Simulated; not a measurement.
# CrNaS2, r2SCAN: a self-consistent calculation at fixed positions

Program: an electronic-structure code (development build), plane waves with its own PAW datasets. The cell matches entry 1527169 of the Crystallography Open Database, at 0.999 times its volume per atom.

## Input

Lengths are in Å, energies in eV and positions fractional. Keys for the starting density, mixing and convergence are left out.

```yaml
crystal:
  lattice:
    - [6.86790587, 0.0, 0.0]
    - [5.95973278, 3.41316927, 0.0]
    - [5.95973278, 1.58576647, 3.02242841]
  atoms:
    - { symbol: Cr, position: [0.0, 0.0, 0.0] }
    - { symbol: Na, position: [0.5, 0.5, 0.5] }
    - { symbol: S, position: [0.264, 0.264, 0.264] }
    - { symbol: S, position: [0.736, 0.736, 0.736] }
kpoints:
  mp_grid: { grid: [6, 6, 6], shift: [0.0, 0.0, 0.0] }
magnetization:
  spin_polarized: false
scf:
  occupations: { method: fermi_dirac }
  lower_state_search: "off"
hamiltonian:
  pseudopotentials: { kind: paw }
  xc: r2scan
basis:
  ecutwfc: 500
```

## Result

- Free energy: -6685.7937 eV per cell, -1671.4484 eV per atom (its zero depends on the PAW datasets)
- Energy extrapolated to zero smearing: -6685.6929 eV per cell
- Valence electrons: 35
- k-points at the start of the run: 32
- Spin: not polarised

Electrons near each atom are the smooth valence density's integral over a sphere (radii in Å: Cr 1.40, Na 1.40, S 1.32). The spheres may overlap, only waves up to 11 Å⁻¹ are summed, and the values aren't ionic charges.

| Atom | Electrons |
|---|---|
| Cr 1 | 13.26 |
| Na 2 | 8.33 |
| S 3 | 5.41 |
| S 4 | 5.41 |

Long-wave Fourier components of the smooth valence density, as its integral over the cell times exp(-iG·r), in electrons:

| h k l | d, Å | Re | Im |
|---|---|---|---|
| 1 1 1 | 6.558 | 7.08 | 0.00 |
| 2 2 2 | 3.279 | 11.4 | 0.00 |
| 0 0 1 | 3.022 | 2.24 | 0.00 |
| 0 1 0 | 3.022 | 2.24 | 0.00 |
| 1 0 0 | 3.022 | 2.24 | 0.00 |
| 0 1 1 | 2.921 | 10.8 | 0.00 |
| 1 0 1 | 2.921 | 10.8 | 0.00 |
| 1 1 0 | 2.921 | 10.8 | 0.00 |
| 1 1 2 | 2.598 | 18.3 | 0.00 |
| 2 1 1 | 2.598 | 18.3 | 0.00 |
| 1 2 1 | 2.598 | 18.3 | 0.00 |
| 1 2 2 | 2.415 | 0.52 | 0.00 |
| 2 1 2 | 2.415 | 0.52 | 0.00 |
| 2 2 1 | 2.415 | 0.52 | 0.00 |

This state isn't known to be the ground state.
